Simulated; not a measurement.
# DyTaBa2O6, r2SCAN: a self-consistent calculation at fixed positions

Program: an electronic-structure code (development build), plane waves with its own PAW datasets. The cell is a known structure type with other elements put in, at an estimated volume. It was generated, and needn't be a real material.

## Input

Lengths are in Å, energies in eV and positions fractional. Keys for the starting density, mixing and convergence are left out.

```yaml
crystal:
  lattice:
    - [0.0, 4.30554706, 4.30554706]
    - [4.30554706, 0.0, 4.30554706]
    - [4.30554706, 4.30554706, 0.0]
  atoms:
    - { symbol: Dy, position: [0.0, 0.0, 0.0], spin: 5.0 }
    - { symbol: Ta, position: [0.5, 0.5, 0.5] }
    - { symbol: Ba, position: [0.25, 0.25, 0.25] }
    - { symbol: Ba, position: [0.75, 0.75, 0.75] }
    - { symbol: O, position: [0.73109723, 0.26890277, 0.26890277] }
    - { symbol: O, position: [0.26890277, 0.73109723, 0.73109723] }
    - { symbol: O, position: [0.26890277, 0.73109723, 0.26890277] }
    - { symbol: O, position: [0.73109723, 0.26890277, 0.73109723] }
    - { symbol: O, position: [0.26890277, 0.26890277, 0.73109723] }
    - { symbol: O, position: [0.73109723, 0.73109723, 0.26890277] }
kpoints:
  mp_grid: { grid: [4, 4, 4], shift: [0.0, 0.0, 0.0] }
magnetization:
  spin_polarized: true
scf:
  occupations: { method: fermi_dirac }
hamiltonian:
  pseudopotentials: { kind: paw }
  xc: r2scan
basis:
  ecutwfc: 500
```

## Result

- Free energy: -35921.5206 eV per cell, -3592.1521 eV per atom (its zero depends on the PAW datasets)
- Energy extrapolated to zero smearing: -35921.5201 eV per cell
- Valence electrons: 89
- k-points at the start of the run: 36 (the crystal's symmetry wasn't imposed)
- Spin: collinear
- Total spin moment of the cell: about 5.0 μB

Electrons near each atom are the smooth valence density's integral over a sphere (radii in Å: Dy 1.40, Ta 1.40, Ba 1.40, O 0.95). The spheres may overlap, only waves up to 11 Å⁻¹ are summed, and the values aren't ionic charges. The spin moments are the program's own, from other spheres that don't overlap.

| Atom | Electrons | Spin moment, μB |
|---|---|---|
| Dy 1 | 17.83 | 4.91 |
| Ta 2 | 11.85 | 0.00 |
| Ba 3 | 7.32 | 0.00 |
| Ba 4 | 7.32 | 0.00 |
| O 5 | 5.74 | 0.00 |
| O 6 | 5.74 | 0.00 |
| O 7 | 5.74 | 0.00 |
| O 8 | 5.74 | 0.00 |
| O 9 | 5.74 | 0.00 |
| O 10 | 5.74 | 0.00 |

Long-wave Fourier components of the smooth valence density, as its integral over the cell times exp(-iG·r), in electrons:

| h k l | d, Å | Re | Im |
|---|---|---|---|
| 0 0 1 | 4.972 | 2.71 | 0.00 |
| 0 1 0 | 4.972 | 2.71 | 0.00 |
| 1 0 0 | 4.972 | 2.71 | 0.00 |
| 1 1 1 | 4.972 | 2.71 | 0.00 |
| 0 1 1 | 4.306 | 24.0 | 0.00 |
| 1 0 1 | 4.306 | 24.0 | 0.00 |
| 1 1 0 | 4.306 | 24.0 | 0.00 |
| 0 1 -1 | 3.045 | 17.4 | 0.00 |
| 1 0 -1 | 3.045 | 17.4 | 0.00 |
| 1 1 2 | 3.045 | 17.4 | 0.00 |
| 1 2 1 | 3.045 | 17.4 | 0.00 |
| 1 -1 0 | 3.045 | 17.4 | 0.00 |
| 2 1 1 | 3.045 | 17.4 | 0.00 |
| 0 1 2 | 2.596 | 6.79 | 0.00 |

This state isn't known to be the ground state. An open f shell has many self-consistent states, and a run often ends in a higher one.
